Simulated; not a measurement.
# OsLuBa2O6, r2SCAN: a self-consistent calculation at fixed positions

Program: an electronic-structure code (development build), plane waves with its own PAW datasets. The cell is a known structure type with other elements put in, at an estimated volume. It was generated, and needn't be a real material.

## Input

Lengths are in Å, energies in eV and positions fractional. Keys for the starting density, mixing and convergence are left out.

```yaml
crystal:
  lattice:
    - [0.0, 4.11201547, 4.11201547]
    - [4.11201547, 0.0, 4.11201547]
    - [4.11201547, 4.11201547, 0.0]
  atoms:
    - { symbol: Os, position: [0.0, 0.0, 0.0], spin: 3.0 }
    - { symbol: Lu, position: [0.5, 0.5, 0.5] }
    - { symbol: Ba, position: [0.25, 0.25, 0.25] }
    - { symbol: Ba, position: [0.75, 0.75, 0.75] }
    - { symbol: O, position: [0.767508721, 0.232491279, 0.232491279] }
    - { symbol: O, position: [0.232491279, 0.767508721, 0.767508721] }
    - { symbol: O, position: [0.232491279, 0.767508721, 0.232491279] }
    - { symbol: O, position: [0.767508721, 0.232491279, 0.767508721] }
    - { symbol: O, position: [0.232491279, 0.232491279, 0.767508721] }
    - { symbol: O, position: [0.767508721, 0.767508721, 0.232491279] }
kpoints:
  mp_grid: { grid: [4, 4, 4], shift: [0.0, 0.0, 0.0] }
magnetization:
  spin_polarized: true
scf:
  occupations: { method: gaussian, width: 0.0653 }
hamiltonian:
  pseudopotentials: { kind: paw }
  xc: r2scan
basis:
  ecutwfc: 500
```

## Result

- Free energy: -41493.6247 eV per cell, -4149.3625 eV per atom (its zero depends on the PAW datasets)
- Energy extrapolated to zero smearing: -41493.6247 eV per cell
- Valence electrons: 97
- k-points at the start of the run: 8
- Spin: collinear
- Total spin moment of the cell: about 3.0 μB

Electrons near each atom are the smooth valence density's integral over a sphere (radii in Å: Os 1.40, Lu 1.40, Ba 1.40, O 0.95). The spheres may overlap, only waves up to 11 Å⁻¹ are summed, and the values aren't ionic charges. The spin moments are the program's own, from other spheres that don't overlap.

| Atom | Electrons | Spin moment, μB |
|---|---|---|
| Os 1 | 15.95 | 1.29 |
| Lu 2 | 23.21 | 0.02 |
| Ba 3 | 7.39 | 0.01 |
| Ba 4 | 7.39 | 0.01 |
| O 5 | 5.80 | 0.11 |
| O 6 | 5.80 | 0.11 |
| O 7 | 5.80 | 0.11 |
| O 8 | 5.80 | 0.11 |
| O 9 | 5.80 | 0.11 |
| O 10 | 5.80 | 0.11 |

Long-wave Fourier components of the smooth valence density, as its integral over the cell times exp(-iG·r), in electrons:

| h k l | d, Å | Re | Im |
|---|---|---|---|
| 0 0 1 | 4.748 | -5.11 | 0.00 |
| 0 1 0 | 4.748 | -5.11 | 0.00 |
| 1 0 0 | 4.748 | -5.11 | 0.00 |
| 1 1 1 | 4.748 | -5.11 | 0.00 |
| 0 1 1 | 4.112 | 31.2 | 0.00 |
| 1 0 1 | 4.112 | 31.2 | 0.00 |
| 1 1 0 | 4.112 | 31.2 | 0.00 |
| 0 1 -1 | 2.908 | 23.4 | 0.00 |
| 1 0 -1 | 2.908 | 23.4 | 0.00 |
| 1 1 2 | 2.908 | 23.4 | 0.00 |
| 1 2 1 | 2.908 | 23.4 | 0.00 |
| 1 -1 0 | 2.908 | 23.4 | 0.00 |
| 2 1 1 | 2.908 | 23.4 | 0.00 |
| 1 -1 1 | 2.480 | -8.89 | 0.00 |

This state isn't known to be the ground state.
